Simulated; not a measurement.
# Sn2InNa6, ωPBEh: a self-consistent calculation at fixed positions

Program: an electronic-structure code (development build), plane waves with its own PAW datasets. The cell is a known structure type with other elements put in, at an estimated volume. It was generated, and needn't be a real material.

## Input

Lengths are in Å, energies in eV and positions fractional. Keys for the starting density, mixing and convergence are left out.

```yaml
crystal:
  lattice:
    - [0.0, 5.558625, 0.0]
    - [5.117047, -2.779313, 0.0]
    - [1.328198, 0.0, -9.367543]
  atoms:
    - { symbol: Sn, position: [0.14474, 0.28948, 0.75097] }
    - { symbol: Sn, position: [0.85526, 0.71052, 0.24903] }
    - { symbol: In, position: [0.0, 0.0, 0.0] }
    - { symbol: Na, position: [0.4703, 0.9406, 0.7247] }
    - { symbol: Na, position: [0.5297, 0.0594, 0.2753] }
    - { symbol: Na, position: [0.2926, 0.5852, 0.0705] }
    - { symbol: Na, position: [0.7074, 0.4148, 0.9295] }
    - { symbol: Na, position: [0.1736, 0.3472, 0.4092] }
    - { symbol: Na, position: [0.8264, 0.6528, 0.5908] }
kpoints:
  mp_grid: { grid: [2, 2, 1], shift: [0, 0, 0] }
magnetization:
  spin_polarized: false
scf:
  occupations: { method: fermi_dirac }
hamiltonian:
  pseudopotentials: { kind: paw }
  xc: wpbeh
basis:
  ecutwfc: 420
```

## Result

The hybrid ran on the mesh above. Its free energy and density were then corrected to a 4×4×2 mesh, by adding the change that a PBE run showed between the two meshes.

- Free energy: -26572.9027 eV per cell, -2952.5447 eV per atom (its zero depends on the PAW datasets)
- Valence electrons: 95
- k-points at the start of the run: 3
- Spin: not polarised

Electrons near each atom are the smooth valence density's integral over a sphere (radii in Å: Sn 1.40, In 1.40, Na 1.40). The spheres may overlap, only waves up to 11 Å⁻¹ are summed, and the values aren't ionic charges.

| Atom | Electrons |
|---|---|
| Sn 1 | 12.29 |
| Sn 2 | 12.29 |
| In 3 | 11.60 |
| Na 4 | 8.23 |
| Na 5 | 8.23 |
| Na 6 | 8.27 |
| Na 7 | 8.27 |
| Na 8 | 8.21 |
| Na 9 | 8.21 |

Long-wave Fourier components of the smooth valence density, as its integral over the cell times exp(-iG·r), in electrons:

| h k l | d, Å | Re | Im |
|---|---|---|---|
| 0 0 1 | 9.367 | 10.7 | 0.00 |
| 0 1 0 | 5.066 | -3.00 | 0.00 |
| 1 0 0 | 4.873 | 11.9 | 0.00 |
| 1 -1 0 | 4.873 | 11.9 | 0.00 |
| 0 1 1 | 4.744 | 15.9 | 0.00 |
| 0 0 2 | 4.684 | -10.5 | 0.00 |
| 1 0 1 | 4.448 | 9.02 | 0.00 |
| 1 -1 -1 | 4.448 | 9.02 | 0.00 |
| 0 1 -1 | 4.216 | -8.67 | 0.00 |
| 1 -1 1 | 4.209 | -3.28 | 0.00 |
| 1 0 -1 | 4.209 | -3.28 | 0.00 |
| 0 1 2 | 3.708 | 7.84 | 0.00 |
| 1 0 2 | 3.497 | 10.9 | 0.00 |
| 1 -1 -2 | 3.497 | 10.9 | 0.00 |

This state isn't known to be the ground state.
